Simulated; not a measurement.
# Sb2Na2Ti2O, PBE: a self-consistent calculation at fixed positions

Program: an electronic-structure code (development build), plane waves with its own PAW datasets. The cell is strained, with displaced atoms. It was generated, and needn't be a real material.

## Input

Lengths are in Å, energies in eV and positions fractional. Keys for the starting density, mixing and convergence are left out.

```yaml
crystal:
  lattice:
    - [-0.021927, 4.274233, 0.201214]
    - [4.273975, -0.021927, -0.004552]
    - [2.1351, 1.724996, -7.994599]
  atoms:
    - { symbol: Sb, position: [0.115607, 0.118612, 0.766707] }
    - { symbol: Sb, position: [0.856636, 0.877694, 0.235344] }
    - { symbol: Na, position: [0.333995, 0.327022, 0.350357] }
    - { symbol: Na, position: [0.679305, 0.704046, 0.632586] }
    - { symbol: Ti, position: [0.504607, 0.005883, 0.991349] }
    - { symbol: Ti, position: [0.998835, 0.503154, 0.016522] }
    - { symbol: O, position: [0.476782, 0.547798, 0.998174] }
kpoints:
  mp_grid: { grid: [4, 4, 3], shift: [0.0, 0.0, 0.0] }
magnetization:
  spin_polarized: true
scf:
  occupations: { method: fermi_dirac }
hamiltonian:
  pseudopotentials: { kind: paw }
  xc: pbe
basis:
  ecutwfc: 420
```

## Result

- Free energy: -21512.9981 eV per cell, -3073.2854 eV per atom (its zero depends on the PAW datasets)
- Energy extrapolated to zero smearing: -21512.9286 eV per cell
- Valence electrons: 78
- k-points at the start of the run: 26
- Spin: collinear
- Total spin moment of the cell: about -1.0 μB

Electrons near each atom are the smooth valence density's integral over a sphere (radii in Å: Sb 1.40, Na 1.40, Ti 1.40, O 0.95). The spheres may overlap, only waves up to 11 Å⁻¹ are summed, and the values aren't ionic charges. The spin moments are the program's own, from other spheres that don't overlap.

| Atom | Electrons | Spin moment, μB |
|---|---|---|
| Sb 1 | 13.29 | 0.01 |
| Sb 2 | 13.33 | 0.01 |
| Na 3 | 8.28 | 0.00 |
| Na 4 | 8.27 | 0.00 |
| Ti 5 | 11.11 | -0.26 |
| Ti 6 | 10.98 | -0.34 |
| O 7 | 5.68 | 0.01 |

Long-wave Fourier components of the smooth valence density, as its integral over the cell times exp(-iG·r), in electrons:

| h k l | d, Å | Re | Im |
|---|---|---|---|
| 0 0 1 | 8.065 | 19.8 | -1.06 |
| 1 0 0 | 4.219 | 3.44 | 1.24 |
| 0 1 1 | 4.133 | 4.91 | 3.13 |
| 0 1 0 | 4.130 | 5.78 | 2.11 |
| 0 0 2 | 4.033 | -2.06 | -0.79 |
| 1 0 1 | 4.023 | 6.51 | -0.55 |
| 1 0 -1 | 3.507 | -4.22 | -1.62 |
| 0 1 2 | 3.348 | -1.95 | 3.81 |
| 0 1 -1 | 3.343 | -3.26 | -2.11 |
| 1 0 2 | 3.192 | -1.44 | -2.80 |
| 1 -1 0 | 3.032 | 20.6 | 3.81 |
| 1 1 1 | 3.002 | 20.8 | 0.80 |
| 1 -1 -1 | 2.906 | -16.7 | 1.31 |
| 1 1 0 | 2.877 | -18.1 | 1.05 |

This state isn't known to be the ground state.
